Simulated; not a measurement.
# Ni3Ce2Si4, PBE: a self-consistent calculation at fixed positions

Program: an electronic-structure code (development build), plane waves with its own PAW datasets. The cell is a crystal's, with a point defect. It was generated, and needn't be a real material.

## Input

Lengths are in Å, energies in eV and positions fractional. Keys for the starting density, mixing and convergence are left out.

```yaml
crystal:
  lattice:
    - [-2.272228, 5.987511, 4.608533]
    - [4.14268, -0.099891, -0.043197]
    - [2.072445, 2.116522, -4.846233]
  atoms:
    - { symbol: Ni, position: [0.387326, 0.270367, 0.942777] }
    - { symbol: Ni, position: [0.096059, 0.743304, 0.521314] }
    - { symbol: Ni, position: [0.641143, 0.714715, 0.14063] }
    - { symbol: Ce, position: [0.011472, 0.014133, 0.982495] }
    - { symbol: Ce, position: [0.487703, 0.002844, 0.447367] }
    - { symbol: Si, position: [0.143275, 0.359501, 0.419964] }
    - { symbol: Si, position: [0.661014, 0.348217, 0.963799] }
    - { symbol: Si, position: [0.322053, 0.600604, 0.037272] }
    - { symbol: Si, position: [0.851074, 0.63887, 0.543721] }
kpoints:
  mp_grid: { grid: [3, 5, 4], shift: [0.0, 0.5, 0.5] }
magnetization:
  spin_polarized: false
scf:
  occupations: { method: fermi_dirac }
  lower_state_search: "off"
hamiltonian:
  pseudopotentials: { kind: paw }
  xc: pbe
basis:
  ecutwfc: 420
```

## Result

- Free energy: -33215.7166 eV per cell, -3690.6352 eV per atom (its zero depends on the PAW datasets)
- Energy extrapolated to zero smearing: -33215.5052 eV per cell
- Valence electrons: 94
- k-points at the start of the run: 30
- Spin: not polarised

Electrons near each atom are the smooth valence density's integral over a sphere (radii in Å: Ni 1.38, Ce 1.40, Si 1.40). The spheres may overlap, only waves up to 11 Å⁻¹ are summed, and the values aren't ionic charges.

| Atom | Electrons |
|---|---|
| Ni 1 | 18.46 |
| Ni 2 | 18.45 |
| Ni 3 | 18.08 |
| Ce 4 | 9.36 |
| Ce 5 | 9.36 |
| Si 6 | 3.61 |
| Si 7 | 3.75 |
| Si 8 | 4.14 |
| Si 9 | 3.96 |

Long-wave Fourier components of the smooth valence density, as its integral over the cell times exp(-iG·r), in electrons:

| h k l | d, Å | Re | Im |
|---|---|---|---|
| 1 0 0 | 7.288 | -8.87 | -9.16 |
| 0 0 1 | 5.142 | 10.1 | -7.16 |
| 1 0 -1 | 4.758 | -32.4 | -1.58 |
| 1 -1 -1 | 3.828 | 26.5 | 12.7 |
| 1 0 1 | 3.804 | -8.82 | 13.9 |
| 0 1 0 | 3.763 | 1.86 | 13.6 |
| 1 -1 0 | 3.694 | 15.3 | -15.6 |
| 2 0 0 | 3.644 | 13.9 | -13.9 |
| 0 1 1 | 3.579 | 10.6 | -19.3 |
| 2 0 -1 | 3.368 | 8.75 | 13.1 |
| 2 -1 -1 | 3.226 | -13.0 | 5.32 |
| 1 1 0 | 3.077 | -8.94 | 11.8 |
| 2 -1 0 | 2.966 | -26.2 | 2.08 |
| 1 1 1 | 2.823 | -21.3 | -0.73 |

This state isn't known to be the ground state.
